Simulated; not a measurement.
# CsOsN3O6, r2SCAN: a self-consistent calculation at fixed positions

Program: an electronic-structure code (development build), plane waves with its own PAW datasets. The cell is a known structure type with other elements put in, at an estimated volume. It was generated, and needn't be a real material.

## Input

Lengths are in Å, energies in eV and positions fractional. Keys for the starting density, mixing and convergence are left out.

```yaml
crystal:
  lattice:
    - [5.35928911, 0.0, 0.0]
    - [0.0, 5.35928911, 0.0]
    - [0.0, 0.0, 5.35928911]
  atoms:
    - { symbol: Cs, position: [0.0, 0.0, 0.0] }
    - { symbol: Os, position: [0.5, 0.5, 0.5] }
    - { symbol: "N", position: [0.0, 0.5, 0.5] }
    - { symbol: "N", position: [0.5, 0.0, 0.5] }
    - { symbol: "N", position: [0.5, 0.5, 0.0] }
    - { symbol: O, position: [0.0, 0.24, 0.5] }
    - { symbol: O, position: [0.0, 0.76, 0.5] }
    - { symbol: O, position: [0.5, 0.0, 0.24] }
    - { symbol: O, position: [0.5, 0.0, 0.76] }
    - { symbol: O, position: [0.24, 0.5, 0.0] }
    - { symbol: O, position: [0.76, 0.5, 0.0] }
kpoints:
  mp_grid: { grid: [4, 4, 4], shift: [0.5, 0.5, 0.5] }
magnetization:
  spin_polarized: false
scf:
  occupations: { method: cold, width: 0.0676 }
  lower_state_search: "off"
hamiltonian:
  pseudopotentials: { kind: paw }
  xc: r2scan
basis:
  ecutwfc: 500
```

## Result

- Free energy: -21618.5936 eV per cell, -1965.3267 eV per atom (its zero depends on the PAW datasets)
- Energy extrapolated to zero smearing: -21618.5960 eV per cell
- Valence electrons: 76
- k-points at the start of the run: 4
- Spin: not polarised

Electrons near each atom are the smooth valence density's integral over a sphere (radii in Å: Cs 1.40, Os 1.40, N 1.02, O 0.95). The spheres may overlap, only waves up to 11 Å⁻¹ are summed, and the values aren't ionic charges.

| Atom | Electrons |
|---|---|
| Cs 1 | 6.73 |
| Os 2 | 14.20 |
| N 3 | 5.10 |
| N 4 | 5.10 |
| N 5 | 5.10 |
| O 6 | 5.60 |
| O 7 | 5.60 |
| O 8 | 5.60 |
| O 9 | 5.60 |
| O 10 | 5.60 |
| O 11 | 5.60 |

Long-wave Fourier components of the smooth valence density, as its integral over the cell times exp(-iG·r), in electrons:

| h k l | d, Å | Re | Im |
|---|---|---|---|
| 0 0 1 | 5.359 | -10.5 | 0.00 |
| 0 1 0 | 5.359 | -10.5 | 0.00 |
| 1 0 0 | 5.359 | -10.5 | 0.00 |
| 0 1 1 | 3.790 | 2.03 | 0.00 |
| 0 1 -1 | 3.790 | 2.03 | 0.00 |
| 1 0 1 | 3.790 | 2.03 | 0.00 |
| 1 0 -1 | 3.790 | 2.03 | 0.00 |
| 1 1 0 | 3.790 | 2.03 | 0.00 |
| 1 -1 0 | 3.790 | 2.03 | 0.00 |
| 1 1 1 | 3.094 | 1.57 | 0.00 |
| 1 1 -1 | 3.094 | 1.57 | 0.00 |
| 1 -1 1 | 3.094 | 1.57 | 0.00 |
| 1 -1 -1 | 3.094 | 1.57 | 0.00 |
| 0 0 2 | 2.680 | 26.3 | 0.00 |

This state isn't known to be the ground state.
